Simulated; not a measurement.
# Ta2Se4Sn2, r2SCAN with spin-orbit coupling: a self-consistent calculation at fixed positions

Program: an electronic-structure code (development build), plane waves with its own PAW datasets. The cell is a known structure type with other elements put in, at an estimated volume. It was generated, and needn't be a real material.

## Input

Lengths are in Å, energies in eV and positions fractional. Keys for the starting density, mixing and convergence are left out.

```yaml
crystal:
  lattice:
    - [1.721128, 2.981079, 0.0]
    - [-1.721128, 2.981079, 0.0]
    - [0.0, 0.0, 18.161084]
  atoms:
    - { symbol: Ta, position: [0.3333, 0.3334, 0.25] }
    - { symbol: Ta, position: [0.6666, 0.6667, 0.75] }
    - { symbol: Se, position: [0.0, 0.0, 0.16] }
    - { symbol: Se, position: [0.0, 0.0, 0.66] }
    - { symbol: Se, position: [0.0, 0.0, 0.34] }
    - { symbol: Se, position: [0.0, 0.0, 0.84] }
    - { symbol: Sn, position: [0.0, 0.0, 0.0] }
    - { symbol: Sn, position: [0.0, 0.0, 0.5] }
kpoints:
  mp_grid: { grid: [6, 6, 1], shift: [0.0, 0.0, 0.0] }
magnetization:
  noncollinear: true
  spin_orbit: true
scf:
  occupations: { method: fermi_dirac, width: 0.0459 }
hamiltonian:
  pseudopotentials: { kind: paw_fr }
  xc: r2scan
basis:
  ecutwfc: 500
```

## Result

- Free energy: -53802.5751 eV per cell, -6725.3219 eV per atom (its zero depends on the PAW datasets)
- Energy extrapolated to zero smearing: -53802.5607 eV per cell
- Valence electrons: 118
- k-points at the start of the run: 13
- Spin: spinor wavefunctions, with every site's spin moment under 0.01 μB

Electrons near each atom are the smooth valence density's integral over a sphere (radii in Å: Ta 1.40, Se 1.40, Sn 1.40). The spheres may overlap, only waves up to 11 Å⁻¹ are summed, and the values aren't ionic charges.

| Atom | Electrons |
|---|---|
| Ta 1 | 11.33 |
| Ta 2 | 11.33 |
| Se 3 | 15.27 |
| Se 4 | 15.27 |
| Se 5 | 15.27 |
| Se 6 | 15.27 |
| Sn 7 | 12.04 |
| Sn 8 | 12.04 |

Long-wave Fourier components of the smooth valence density, as the integral over the cell of the density times exp(-iG·r), in electrons:

| h k l | d, Å | Re | Im |
|---|---|---|---|
| 0 0 2 | 9.081 | -23.8 | 0.00 |
| 0 0 4 | 4.540 | 6.14 | 0.00 |
| 0 0 6 | 3.027 | 45.9 | 0.00 |
| 0 1 0 | 2.981 | 53.0 | 0.00 |
| 1 0 0 | 2.981 | 53.0 | 0.00 |
| 1 1 0 | 2.981 | 53.0 | 0.00 |
| 0 1 1 | 2.942 | -11.1 | 0.00 |
| 0 1 -1 | 2.942 | 11.1 | 0.00 |
| 1 0 1 | 2.942 | -11.1 | 0.00 |
| 1 0 -1 | 2.942 | 11.1 | 0.00 |
| 1 1 1 | 2.942 | 11.1 | 0.00 |
| 1 1 -1 | 2.942 | -11.1 | 0.00 |
| 0 1 2 | 2.832 | 3.59 | 0.00 |
| 0 1 -2 | 2.832 | 3.59 | 0.00 |

This state isn't known to be the ground state.
